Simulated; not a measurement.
# PtY2Si4Al6, a composed functional: a self-consistent calculation at fixed positions

Program: an electronic-structure code (development build), plane waves with its own PAW datasets. The cell is a known structure type with other elements put in, at an estimated volume. It was generated, and needn't be a real material.

## Input

Lengths are in Å, energies in eV and positions fractional. Keys for the starting density, mixing and convergence are left out.

```yaml
crystal:
  lattice:
    - [4.165326, 0.0, 0.0]
    - [-2.082663, 3.607282, 0.0]
    - [-2.082663, 1.202427, 17.041142]
  atoms:
    - { symbol: Pt, position: [0.0, 0.0, 0.0] }
    - { symbol: "Y", position: [0.43357, 0.56643, 0.30081] }
    - { symbol: "Y", position: [0.56643, 0.43357, 0.69919] }
    - { symbol: Si, position: [0.13491, 0.86509, 0.40473] }
    - { symbol: Si, position: [0.86509, 0.13491, 0.59527] }
    - { symbol: Al, position: [0.68206, 0.31794, 0.04608] }
    - { symbol: Al, position: [0.31794, 0.68206, 0.95392] }
    - { symbol: Al, position: [0.81494, 0.18506, 0.44472] }
    - { symbol: Al, position: [0.18506, 0.81494, 0.55528] }
    - { symbol: Si, position: [0.73371, 0.26629, 0.20103] }
    - { symbol: Si, position: [0.26629, 0.73371, 0.79897] }
    - { symbol: Al, position: [0.04996, 0.95004, 0.14988] }
    - { symbol: Al, position: [0.95004, 0.04996, 0.85012] }
kpoints:
  mp_grid: { grid: [5, 5, 1], shift: [0.0, 0.0, 0.5] }
magnetization:
  spin_polarized: false
scf:
  occupations: { method: fermi_dirac, width: 0.0812 }
  lower_state_search: "off"
hamiltonian:
  pseudopotentials: { kind: paw }
  xc: { exchange: { rpw86: 0.89, rpbe: 0.11 }, correlation: lyp }
basis:
  ecutwfc: 420
```

## Result

- Free energy: -26229.9674 eV per cell, -2017.6898 eV per atom (its zero depends on the PAW datasets)
- Energy extrapolated to zero smearing: -26229.9250 eV per cell
- Valence electrons: 74
- k-points at the start of the run: 9
- Spin: not polarised

Electrons near each atom are the smooth valence density's integral over a sphere (radii in Å: Pt 1.40, Y 1.40, Si 1.40, Al 1.40). The spheres may overlap, only waves up to 11 Å⁻¹ are summed, and the values aren't ionic charges.

| Atom | Electrons |
|---|---|
| Pt 1 | 17.38 |
| Y 2 | 8.89 |
| Y 3 | 8.89 |
| Si 4 | 3.60 |
| Si 5 | 3.60 |
| Al 6 | 2.36 |
| Al 7 | 2.36 |
| Al 8 | 2.22 |
| Al 9 | 2.22 |
| Si 10 | 3.55 |
| Si 11 | 3.55 |
| Al 12 | 2.19 |
| Al 13 | 2.19 |

Long-wave Fourier components of the smooth valence density, as its integral over the cell times exp(-iG·r), in electrons:

| h k l | d, Å | Re | Im |
|---|---|---|---|
| 0 0 1 | 17.041 | 10.4 | 0.00 |
| 0 0 2 | 8.521 | 4.40 | 0.00 |
| 0 0 3 | 5.680 | 23.2 | 0.00 |
| 0 0 4 | 4.260 | 15.8 | 0.00 |
| 1 0 0 | 3.598 | 4.90 | 0.00 |
| 0 1 0 | 3.598 | 4.90 | 0.00 |
| 1 -1 -1 | 3.598 | 4.89 | 0.00 |
| 1 0 -1 | 3.572 | 16.0 | 0.00 |
| 0 1 1 | 3.572 | 16.0 | 0.00 |
| 1 -1 0 | 3.572 | 16.0 | 0.00 |
| 1 0 1 | 3.472 | 11.2 | 0.00 |
| 0 1 -1 | 3.472 | 11.2 | 0.00 |
| 1 -1 -2 | 3.472 | 11.2 | 0.00 |
| 0 0 5 | 3.408 | 7.04 | 0.00 |

This state isn't known to be the ground state.
